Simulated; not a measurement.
# SiSe2, PBE: a self-consistent calculation at fixed positions

Program: an electronic-structure code (development build), plane waves with its own PAW datasets. The cell is a known structure type with other elements put in, then strained and with its atoms displaced. It was generated, and needn't be a real material.

## Input

Lengths are in Å, energies in eV and positions fractional. Keys for the starting density, mixing and convergence are left out.

```yaml
crystal:
  lattice:
    - [4.033382, -0.066551, 0.025632]
    - [-2.074326, 3.557133, 0.051498]
    - [0.040185, 0.116428, 6.454718]
  atoms:
    - { symbol: Si, position: [0.958368, 0.97646, 0.986869] }
    - { symbol: Se, position: [0.33843, 0.622698, 0.256136] }
    - { symbol: Se, position: [0.651216, 0.328295, 0.712468] }
kpoints:
  mp_grid: { grid: [5, 5, 3], shift: [0.0, 0.5, 0.0] }
magnetization:
  spin_polarized: false
scf:
  occupations: { method: fermi_dirac }
  lower_state_search: "off"
hamiltonian:
  pseudopotentials: { kind: paw }
  xc: pbe
basis:
  ecutwfc: 420
```

## Result

- Free energy: -11572.7185 eV per cell, -3857.5728 eV per atom (its zero depends on the PAW datasets)
- Energy extrapolated to zero smearing: -11572.6826 eV per cell
- Valence electrons: 36
- k-points at the start of the run: 38
- Spin: not polarised

Electrons near each atom are the smooth valence density's integral over a sphere (radii in Å: Si 1.40, Se 1.40). The spheres may overlap, only waves up to 11 Å⁻¹ are summed, and the values aren't ionic charges.

| Atom | Electrons |
|---|---|
| Si 1 | 2.59 |
| Se 2 | 14.67 |
| Se 3 | 14.64 |

Long-wave Fourier components of the smooth valence density, as its integral over the cell times exp(-iG·r), in electrons:

| h k l | d, Å | Re | Im |
|---|---|---|---|
| 0 0 1 | 6.451 | -1.05 | -0.15 |
| 1 -1 0 | 3.550 | -6.41 | 1.10 |
| 0 1 0 | 3.521 | -12.7 | -1.98 |
| 1 0 0 | 3.450 | -11.8 | -0.09 |
| 0 0 2 | 3.225 | -20.3 | -4.08 |
| 0 1 1 | 3.139 | 19.8 | 5.08 |
| 1 -1 -1 | 3.119 | -18.3 | 4.35 |
| 1 -1 1 | 3.101 | 22.6 | -0.30 |
| 1 0 1 | 3.080 | -15.4 | -1.81 |
| 0 1 -1 | 3.044 | -14.5 | -0.81 |
| 1 0 -1 | 3.005 | 20.3 | -1.14 |
| 0 1 2 | 2.423 | 6.65 | 2.41 |
| 1 -1 -2 | 2.395 | 10.2 | -3.29 |
| 1 0 2 | 2.391 | 13.8 | 3.29 |

This state isn't known to be the ground state.
